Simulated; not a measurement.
# Ca2IP, PBE: a self-consistent calculation at fixed positions

Program: an electronic-structure code (development build), plane waves with its own PAW datasets. The cell is strained, with displaced atoms. It was generated, and needn't be a real material.

## Input

Lengths are in Å, energies in eV and positions fractional. Keys for the starting density, mixing and convergence are left out.

```yaml
crystal:
  lattice:
    - [4.381318, -0.045489, 0.051914]
    - [-2.230054, 3.801727, -0.007729]
    - [-2.114698, 1.318527, 7.64362]
  atoms:
    - { symbol: Ca, position: [0.215654, 0.740835, 0.700505] }
    - { symbol: Ca, position: [0.829605, 0.293176, 0.278333] }
    - { symbol: I, position: [0.944633, 0.957422, 0.995154] }
    - { symbol: P, position: [0.51456, 0.512988, 0.475252] }
kpoints:
  mp_grid: { grid: [5, 5, 3], shift: [0.0, 0.5, 0.0] }
magnetization:
  spin_polarized: false
scf:
  occupations: { method: fermi_dirac }
  lower_state_search: "off"
hamiltonian:
  pseudopotentials: { kind: paw }
  xc: pbe
basis:
  ecutwfc: 420
```

## Result

- Free energy: -11907.5500 eV per cell, -2976.8875 eV per atom (its zero depends on the PAW datasets)
- Energy extrapolated to zero smearing: -11907.5498 eV per cell
- Valence electrons: 42
- k-points at the start of the run: 38
- Spin: not polarised

Electrons near each atom are the smooth valence density's integral over a sphere (radii in Å: Ca 1.40, I 1.40, P 1.39). The spheres may overlap, only waves up to 11 Å⁻¹ are summed, and the values aren't ionic charges.

| Atom | Electrons |
|---|---|
| Ca 1 | 8.35 |
| Ca 2 | 8.42 |
| I 3 | 15.17 |
| P 4 | 4.40 |

Long-wave Fourier components of the smooth valence density, as the integral over the cell of the density times exp(-iG·r), in electrons:

| h k l | d, Å | Re | Im |
|---|---|---|---|
| 0 0 1 | 7.662 | 6.65 | -0.54 |
| 0 0 2 | 3.831 | 3.25 | 0.07 |
| 1 -1 -1 | 3.763 | 9.90 | 0.97 |
| 0 1 0 | 3.722 | 6.61 | 3.60 |
| 1 0 0 | 3.721 | 13.0 | 3.69 |
| 1 -1 0 | 3.646 | 1.77 | 1.37 |
| 0 1 1 | 3.600 | 2.04 | 4.13 |
| 1 0 -1 | 3.543 | 1.12 | 5.62 |
| 1 0 1 | 3.180 | 21.5 | 3.32 |
| 1 -1 -2 | 3.161 | 23.5 | -2.31 |
| 0 1 -1 | 3.143 | 23.6 | 0.01 |
| 1 -1 1 | 2.963 | 13.0 | 1.03 |
| 0 1 2 | 2.933 | 14.5 | 3.03 |
| 1 0 -2 | 2.873 | 9.24 | 3.00 |

This state isn't known to be the ground state.
